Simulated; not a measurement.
# V4Ru4Si4, r2SCAN: a self-consistent calculation at fixed positions

Program: an electronic-structure code (development build), plane waves with its own PAW datasets. The cell is a known structure type with other elements put in, then strained and with its atoms displaced. It was generated, and needn't be a real material.

## Input

Lengths are in Å, energies in eV and positions fractional. Keys for the starting density, mixing and convergence are left out.

```yaml
crystal:
  lattice:
    - [6.094745, -0.015326, -0.014223]
    - [-0.009258, 3.623741, -0.014065]
    - [-0.016379, -0.026812, 6.911652]
  atoms:
    - { symbol: V, position: [0.029424, 0.25021, 0.803619] }
    - { symbol: V, position: [0.459656, 0.754646, 0.314921] }
    - { symbol: V, position: [0.534674, 0.251588, 0.701172] }
    - { symbol: V, position: [0.973821, 0.758052, 0.190384] }
    - { symbol: Ru, position: [0.166477, 0.284872, 0.432951] }
    - { symbol: Ru, position: [0.328699, 0.705396, 0.936606] }
    - { symbol: Ru, position: [0.638665, 0.24698, 0.073165] }
    - { symbol: Ru, position: [0.853884, 0.783203, 0.565237] }
    - { symbol: Si, position: [0.240602, 0.247819, 0.096365] }
    - { symbol: Si, position: [0.241717, 0.807599, 0.606308] }
    - { symbol: Si, position: [0.780363, 0.292423, 0.404583] }
    - { symbol: Si, position: [0.701015, 0.795206, 0.860935] }
kpoints:
  mp_grid: { grid: [3, 5, 3], shift: [0.0, 0.0, 0.5] }
magnetization:
  spin_polarized: false
scf:
  occupations: { method: fermi_dirac, width: 0.0347 }
  lower_state_search: "off"
hamiltonian:
  pseudopotentials: { kind: paw }
  xc: r2scan
basis:
  ecutwfc: 500
```

## Result

- Free energy: -37790.6233 eV per cell, -3149.2186 eV per atom (its zero depends on the PAW datasets)
- Energy extrapolated to zero smearing: -37790.6040 eV per cell
- Valence electrons: 132
- k-points at the start of the run: 23
- Spin: not polarised

Electrons near each atom are the smooth valence density's integral over a sphere (radii in Å: V 1.40, Ru 1.40, Si 1.40). The spheres may overlap, only waves up to 11 Å⁻¹ are summed, and the values aren't ionic charges.

| Atom | Electrons |
|---|---|
| V 1 | 12.41 |
| V 2 | 12.32 |
| V 3 | 12.59 |
| V 4 | 12.31 |
| Ru 5 | 15.96 |
| Ru 6 | 16.02 |
| Ru 7 | 15.67 |
| Ru 8 | 16.07 |
| Si 9 | 4.79 |
| Si 10 | 4.66 |
| Si 11 | 4.64 |
| Si 12 | 4.57 |

Long-wave Fourier components of the smooth valence density, as its integral over the cell times exp(-iG·r), in electrons:

| h k l | d, Å | Re | Im |
|---|---|---|---|
| 0 0 1 | 6.911 | -0.66 | 0.43 |
| 1 0 0 | 6.095 | 0.13 | -3.44 |
| 1 0 -1 | 4.582 | -11.0 | -1.64 |
| 1 0 1 | 4.561 | -13.7 | -0.46 |
| 0 1 0 | 3.624 | -1.68 | -0.58 |
| 0 0 2 | 3.456 | 2.55 | 0.16 |
| 0 1 -1 | 3.220 | -15.1 | -1.58 |
| 0 1 1 | 3.199 | 10.8 | -0.27 |
| 1 -1 0 | 3.122 | 0.62 | 3.28 |
| 1 1 0 | 3.108 | 2.35 | 8.15 |
| 2 0 0 | 3.047 | 11.7 | -0.87 |
| 1 0 -2 | 3.012 | -24.0 | -1.22 |
| 1 0 2 | 3.000 | 24.4 | -3.08 |
| 1 -1 1 | 2.849 | -22.4 | 0.07 |

This state isn't known to be the ground state.
